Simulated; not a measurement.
# Ce2Hg2Sr, a composed functional: a self-consistent calculation at fixed positions

Program: an electronic-structure code (development build), plane waves with its own PAW datasets. The cell is a known structure type with other elements put in, then strained and with its atoms displaced. It was generated, and needn't be a real material.

## Input

Lengths are in Å, energies in eV and positions fractional. Keys for the starting density, mixing and convergence are left out.

```yaml
crystal:
  lattice:
    - [5.032812, -0.00145, -0.007753]
    - [-2.517662, 4.358936, 0.004191]
    - [-0.012916, 0.000605, 8.380838]
  atoms:
    - { symbol: Ce, position: [0.312243, 0.672811, 0.596045] }
    - { symbol: Ce, position: [0.713615, 0.32403, 0.393595] }
    - { symbol: Hg, position: [0.296464, 0.638963, 0.270594] }
    - { symbol: Hg, position: [0.693779, 0.372934, 0.76253] }
    - { symbol: Sr, position: [0.997534, 0.95633, 0.020143] }
kpoints:
  mp_grid: { grid: [4, 4, 2], shift: [0.0, 0.0, 0.5] }
magnetization:
  spin_polarized: false
scf:
  occupations: { method: fermi_dirac }
  lower_state_search: standard
hamiltonian:
  pseudopotentials: { kind: paw }
  xc: { exchange: r2scan, correlation: pbesol }
basis:
  ecutwfc: 500
```

## Result

- Free energy: -44445.0068 eV per cell, -8889.0014 eV per atom (its zero depends on the PAW datasets)
- Energy extrapolated to zero smearing: -44444.7951 eV per cell
- Valence electrons: 74
- k-points at the start of the run: 16
- Spin: not polarised

Electrons near each atom are the smooth valence density's integral over a sphere (radii in Å: Ce 1.40, Hg 1.40, Sr 1.40). The spheres may overlap, only waves up to 11 Å⁻¹ are summed, and the values aren't ionic charges.

| Atom | Electrons |
|---|---|
| Ce 1 | 9.41 |
| Ce 2 | 9.42 |
| Hg 3 | 18.85 |
| Hg 4 | 18.67 |
| Sr 5 | 7.92 |

Long-wave Fourier components of the smooth valence density, as its integral over the cell times exp(-iG·r), in electrons:

| h k l | d, Å | Re | Im |
|---|---|---|---|
| 0 0 1 | 8.381 | -9.03 | -1.56 |
| 1 -1 0 | 4.359 | -19.5 | -1.78 |
| 0 1 0 | 4.358 | -21.7 | 2.47 |
| 1 0 0 | 4.357 | -7.84 | 0.16 |
| 0 0 2 | 4.190 | -20.1 | 5.14 |
| 1 -1 -1 | 3.872 | -6.87 | -6.77 |
| 1 0 -1 | 3.870 | 30.0 | 5.14 |
| 0 1 1 | 3.867 | 26.2 | -2.42 |
| 0 1 -1 | 3.866 | -4.78 | 0.58 |
| 1 -1 1 | 3.863 | 33.7 | -3.26 |
| 1 0 1 | 3.862 | -11.9 | 0.90 |
| 1 -1 -2 | 3.025 | 9.51 | 4.92 |
| 1 0 -2 | 3.024 | 18.3 | 1.75 |
| 0 1 2 | 3.021 | 26.3 | -3.31 |

This state isn't known to be the ground state.
